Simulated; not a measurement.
# S2Pd, a composed functional: a self-consistent calculation at fixed positions

Program: an electronic-structure code (development build), plane waves with its own PAW datasets. The cell is a known structure type with other elements put in, at an estimated volume. It was generated, and needn't be a real material.

## Input

Lengths are in Å, energies in eV and positions fractional. Keys for the starting density, mixing and convergence are left out.

```yaml
crystal:
  lattice:
    - [3.5707206, 0.0, 0.0]
    - [-1.78535979, 3.09233498, 0.0]
    - [0.0, 0.0, 4.81929426]
  atoms:
    - { symbol: S, position: [0.3333, 0.6667, 0.255] }
    - { symbol: S, position: [0.6667, 0.3333, 0.745] }
    - { symbol: Pd, position: [0.0, 0.0, 0.0] }
kpoints:
  mp_grid: { grid: [4, 4, 2], shift: [0, 0, 0] }
magnetization:
  spin_polarized: false
scf:
  occupations: { method: fermi_dirac }
hamiltonian:
  pseudopotentials: { kind: paw }
  xc: { preset: r2scan0, exx: 0.098 }
basis:
  ecutwfc: 500
```

## Result

The hybrid ran on the mesh above. Its free energy and density were then corrected to a 6×6×4 mesh, by adding the change that an r2SCAN run showed between the two meshes.

- Free energy: -8797.2915 eV per cell, -2932.4305 eV per atom (its zero depends on the PAW datasets)
- Valence electrons: 30
- k-points at the start of the run: 14
- Spin: not polarised

Electrons near each atom are the smooth valence density's integral over a sphere (radii in Å: S 1.32, Pd 1.40). The spheres may overlap, only waves up to 11 Å⁻¹ are summed, and the values aren't ionic charges.

| Atom | Electrons |
|---|---|
| S 1 | 5.29 |
| S 2 | 5.29 |
| Pd 3 | 17.55 |

Long-wave Fourier components of the smooth valence density, as the integral over the cell of the density times exp(-iG·r), in electrons:

| h k l | d, Å | Re | Im |
|---|---|---|---|
| 0 0 1 | 4.819 | 14.6 | 0.00 |
| 0 1 0 | 3.092 | 9.15 | 0.00 |
| 1 0 0 | 3.092 | 9.15 | 0.00 |
| 1 -1 0 | 3.092 | 9.15 | 0.00 |
| 0 1 1 | 2.603 | 13.6 | 0.00 |
| 0 1 -1 | 2.603 | 6.92 | 0.00 |
| 1 0 1 | 2.603 | 6.92 | 0.00 |
| 1 0 -1 | 2.603 | 13.6 | 0.00 |
| 1 -1 1 | 2.603 | 13.6 | 0.00 |
| 1 -1 -1 | 2.603 | 6.92 | 0.00 |
| 0 0 2 | 2.410 | 6.29 | 0.00 |
| 0 1 2 | 1.901 | 7.29 | 0.00 |
| 0 1 -2 | 1.901 | 7.44 | 0.00 |
| 1 0 2 | 1.901 | 7.44 | 0.00 |

This state isn't known to be the ground state.
